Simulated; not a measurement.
# SrHg, PBE: a self-consistent calculation at fixed positions

Program: an electronic-structure code (development build), plane waves with its own PAW datasets. The system is an isolated atom, molecule or cluster in a periodic box.

## Input

Lengths are in Å, energies in eV and positions fractional. Keys for the starting density, mixing and convergence are left out.

```yaml
crystal:
  lattice:
    - [15.09904, 0.0, 0.0]
    - [0.0, 15.09904, 0.0]
    - [0.0, 0.0, 15.09904]
  atoms:
    - { symbol: Sr, position: [0.5, 0.5, 0.340638129], spin: 0.5 }
    - { symbol: Hg, position: [0.5, 0.5, 0.659361871], spin: 0.5 }
kpoints:
  mp_grid: { grid: [1, 1, 1], shift: [0.0, 0.0, 0.0] }
magnetization:
  spin_polarized: true
scf:
  occupations: { method: fermi_dirac }
hamiltonian:
  pseudopotentials: { kind: paw }
  xc: pbe
basis:
  ecutwfc: 420
total_charge: -1
```

## Result

- Free energy: -17357.1784 eV per cell, -8678.5892 eV per atom (its zero depends on the PAW datasets)
- Energy extrapolated to zero smearing: -17357.0352 eV per cell
- Valence electrons: 31
- k-points at the start of the run: 1
- Spin: collinear
- Total spin moment of the cell: about 0.3 μB

Electrons near each atom are the smooth valence density's integral over a sphere (radii in Å: Sr 1.40, Hg 1.40). The spheres may overlap, only waves up to 11 Å⁻¹ are summed, and the values aren't ionic charges. The spin moments are the program's own, from other spheres that don't overlap.

| Atom | Electrons | Spin moment, μB |
|---|---|---|
| Sr 1 | 7.87 | 0.04 |
| Hg 2 | 18.48 | 0.06 |

Long-wave Fourier components of the smooth valence density, as its integral over the cell times exp(-iG·r), in electrons:

| h k l | d, Å | Re | Im |
|---|---|---|---|
| 0 0 1 | 15.099 | -15.8 | 8.37 |
| 0 1 0 | 15.099 | -29.6 | 0.00 |
| 1 0 0 | 15.099 | -29.6 | 0.00 |
| 0 1 1 | 10.677 | 15.4 | -8.47 |
| 0 1 -1 | 10.677 | 15.4 | 8.47 |
| 1 0 1 | 10.677 | 15.4 | -8.47 |
| 1 0 -1 | 10.677 | 15.4 | 8.47 |
| 1 1 0 | 10.677 | 28.6 | 0.00 |
| 1 -1 0 | 10.677 | 28.6 | 0.00 |
| 1 1 1 | 8.717 | -14.9 | 8.53 |
| 1 1 -1 | 8.717 | -14.9 | -8.53 |
| 1 -1 1 | 8.717 | -14.9 | 8.53 |
| 1 -1 -1 | 8.717 | -14.9 | -8.53 |
| 0 0 2 | 7.550 | -11.3 | -9.16 |

This state isn't known to be the ground state.
